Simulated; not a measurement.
# Bi2O9PbNb2, a composed functional: a self-consistent calculation at fixed positions

Program: an electronic-structure code (development build), plane waves with its own PAW datasets. The cell is disordered. It was generated, and needn't be a real material.

## Input

Lengths are in Å, energies in eV and positions fractional. Keys for the starting density, mixing and convergence are left out.

```yaml
crystal:
  lattice:
    - [6.088549, 1.542865, -0.120189]
    - [0.160729, 5.852218, 0.668131]
    - [0.357203, -0.052591, 5.911439]
  atoms:
    - { symbol: Bi, position: [0.174822, 0.074746, 0.646582] }
    - { symbol: Bi, position: [0.864896, 0.979445, 0.03429] }
    - { symbol: O, position: [0.501661, 0.063666, 0.233858] }
    - { symbol: O, position: [0.593806, 0.912523, 0.564255] }
    - { symbol: Pb, position: [0.303855, 0.757581, 0.263749] }
    - { symbol: O, position: [0.182051, 0.488871, 0.551779] }
    - { symbol: O, position: [0.885562, 0.543859, 0.671157] }
    - { symbol: Nb, position: [0.705491, 0.323814, 0.414875] }
    - { symbol: Nb, position: [0.443197, 0.394105, 0.899475] }
    - { symbol: O, position: [0.081297, 0.701672, 0.777282] }
    - { symbol: O, position: [0.690943, 0.647314, 0.026074] }
    - { symbol: O, position: [0.942621, 0.375825, 0.053842] }
    - { symbol: O, position: [0.919167, 0.849163, 0.507698] }
    - { symbol: O, position: [0.515315, 0.940521, 0.879268] }
kpoints:
  mp_grid: { grid: [3, 3, 3], shift: [0.5, 0.0, 0.5] }
magnetization:
  spin_polarized: false
scf:
  occupations: { method: methfessel_paxton, width: 0.0146 }
  lower_state_search: "off"
hamiltonian:
  pseudopotentials: { kind: paw }
  xc: { exchange: { rpbe: 0.15, slater: 0.85 }, correlation: pbe }
basis:
  ecutwfc: 420
```

## Result

- Free energy: -49438.1231 eV per cell, -3531.2945 eV per atom (its zero depends on the PAW datasets)
- Energy extrapolated to zero smearing: -49438.1230 eV per cell
- Valence electrons: 124
- k-points at the start of the run: 14
- Spin: not polarised

Electrons near each atom are the smooth valence density's integral over a sphere (radii in Å: Bi 1.40, O 0.95, Pb 1.40, Nb 1.40). The spheres may overlap, only waves up to 11 Å⁻¹ are summed, and the values aren't ionic charges.

| Atom | Electrons |
|---|---|
| Bi 1 | 12.68 |
| Bi 2 | 12.70 |
| O 3 | 5.38 |
| O 4 | 5.23 |
| Pb 5 | 11.97 |
| O 6 | 5.35 |
| O 7 | 5.24 |
| Nb 8 | 10.76 |
| Nb 9 | 10.76 |
| O 10 | 5.38 |
| O 11 | 5.30 |
| O 12 | 5.28 |
| O 13 | 5.29 |
| O 14 | 5.34 |

Long-wave Fourier components of the smooth valence density, as its integral over the cell times exp(-iG·r), in electrons:

| h k l | d, Å | Re | Im |
|---|---|---|---|
| 1 0 0 | 6.052 | 0.72 | 3.24 |
| 0 0 1 | 5.889 | 0.70 | 6.53 |
| 0 1 0 | 5.648 | 8.87 | 5.67 |
| 1 1 0 | 4.817 | 4.69 | 4.94 |
| 0 1 1 | 4.296 | 1.74 | -1.25 |
| 1 0 1 | 4.240 | 1.22 | 17.4 |
| 1 0 -1 | 4.201 | -12.2 | -0.94 |
| 1 1 1 | 3.910 | -1.61 | -9.63 |
| 0 1 -1 | 3.887 | -2.15 | 3.96 |
| 1 -1 0 | 3.671 | -6.16 | -4.13 |
| 1 1 -1 | 3.571 | 3.64 | 17.6 |
| 1 -1 -1 | 3.202 | 2.17 | -6.05 |
| 1 -1 1 | 3.035 | 15.4 | 20.3 |
| 2 0 0 | 3.026 | 0.58 | 2.98 |

This state isn't known to be the ground state.
